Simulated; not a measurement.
# CaAuBi, PBE: a self-consistent calculation at fixed positions

Program: an electronic-structure code (development build), plane waves with its own PAW datasets. The cell matches entry 1510599 of the Crystallography Open Database, at 0.999 times its volume per atom.

## Input

Lengths are in Å, energies in eV and positions fractional. Keys for the starting density, mixing and convergence are left out.

```yaml
crystal:
  lattice:
    - [0.0, 3.424321, 3.424321]
    - [3.424321, 0.0, 3.424321]
    - [3.424321, 3.424321, 0.0]
  atoms:
    - { symbol: Ca, position: [0.0, 0.0, 0.0] }
    - { symbol: Au, position: [0.25, 0.25, 0.25] }
    - { symbol: Bi, position: [0.5, 0.5, 0.5] }
kpoints:
  mp_grid: { grid: [5, 5, 5], shift: [0.0, 0.0, 0.0] }
magnetization:
  spin_polarized: false
scf:
  occupations: { method: fermi_dirac, width: 0.0147 }
  lower_state_search: "off"
hamiltonian:
  pseudopotentials: { kind: paw }
  xc: pbe
basis:
  ecutwfc: 420
```

## Result

- Free energy: -27364.8581 eV per cell, -9121.6194 eV per atom (its zero depends on the PAW datasets)
- Energy extrapolated to zero smearing: -27364.8575 eV per cell
- Valence electrons: 44
- k-points at the start of the run: 10
- Spin: not polarised

Electrons near each atom are the smooth valence density's integral over a sphere (radii in Å: Ca 1.40, Au 1.40, Bi 1.40). The spheres may overlap, only waves up to 11 Å⁻¹ are summed, and the values aren't ionic charges.

| Atom | Electrons |
|---|---|
| Ca 1 | 8.50 |
| Au 2 | 17.92 |
| Bi 3 | 12.91 |

Long-wave Fourier components of the smooth valence density, as the integral over the cell of the density times exp(-iG·r), in electrons:

| h k l | d, Å | Re | Im |
|---|---|---|---|
| 0 0 1 | 3.954 | -3.30 | -14.3 |
| 0 1 0 | 3.954 | -3.30 | -14.3 |
| 1 0 0 | 3.954 | -3.30 | -14.3 |
| 1 1 1 | 3.954 | -3.30 | 14.3 |
| 0 1 1 | 3.424 | 2.19 | 0.00 |
| 1 0 1 | 3.424 | 2.19 | 0.00 |
| 1 1 0 | 3.424 | 2.19 | 0.00 |
| 1 2 1 | 2.421 | 19.8 | 0.00 |
| 2 1 1 | 2.421 | 19.8 | 0.00 |
| 0 1 -1 | 2.421 | 19.8 | 0.00 |
| 1 0 -1 | 2.421 | 19.8 | 0.00 |
| 1 1 2 | 2.421 | 19.8 | 0.00 |
| 1 -1 0 | 2.421 | 19.8 | 0.00 |
| 0 1 2 | 2.065 | -0.84 | 7.33 |

This state isn't known to be the ground state.
